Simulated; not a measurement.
# Yb, PBE: a self-consistent calculation at fixed positions

Program: an electronic-structure code (development build), plane waves with its own PAW datasets. The system is an isolated atom, molecule or cluster in a periodic box.

## Input

Lengths are in Å, energies in eV and positions fractional. Keys for the starting density, mixing and convergence are left out.

```yaml
crystal:
  lattice:
    - [9.353432, 0.0, 0.0]
    - [0.0, 8.255148, 0.0]
    - [0.0, 0.0, 8.591402]
  atoms:
    - { symbol: Yb, position: [0.791242, 0.53455, 0.106099] }
kpoints:
  mp_grid: { grid: [1, 1, 1], shift: [0.0, 0.0, 0.0] }
magnetization:
  spin_polarized: false
scf:
  occupations: { method: fermi_dirac }
  lower_state_search: "off"
hamiltonian:
  pseudopotentials: { kind: paw }
  xc: pbe
basis:
  ecutwfc: 420
```

## Result

- Free energy: -13793.4331 eV per cell, -13793.4331 eV per atom (its zero depends on the PAW datasets)
- Energy extrapolated to zero smearing: -13793.4330 eV per cell
- Valence electrons: 24
- k-points at the start of the run: 1
- Spin: not polarised

Electrons near each atom are the smooth valence density's integral over a sphere (radii in Å: Yb 1.40). The spheres may overlap, only waves up to 11 Å⁻¹ are summed, and the values aren't ionic charges.

| Atom | Electrons |
|---|---|
| Yb 1 | 21.95 |

Long-wave Fourier components of the smooth valence density, as its integral over the cell times exp(-iG·r), in electrons:

| h k l | d, Å | Re | Im |
|---|---|---|---|
| 1 0 0 | 9.353 | 5.82 | 21.9 |
| 0 0 1 | 8.591 | 17.7 | -13.9 |
| 0 1 0 | 8.255 | -21.8 | 4.81 |
| 1 0 1 | 6.327 | 17.1 | 12.9 |
| 1 0 -1 | 6.327 | -8.50 | 19.7 |
| 1 1 0 | 6.189 | -9.78 | -19.0 |
| 1 -1 0 | 6.189 | -0.90 | -21.3 |
| 0 1 1 | 5.953 | -13.4 | 16.4 |
| 0 1 -1 | 5.953 | -19.1 | -9.19 |
| 1 1 1 | 5.022 | -18.5 | -8.43 |
| 1 1 -1 | 5.022 | 3.84 | -20.0 |
| 1 -1 1 | 5.022 | -13.2 | -15.4 |
| 1 -1 -1 | 5.022 | 11.9 | -16.5 |
| 2 0 0 | 4.677 | -17.3 | 9.87 |

This state isn't known to be the ground state.
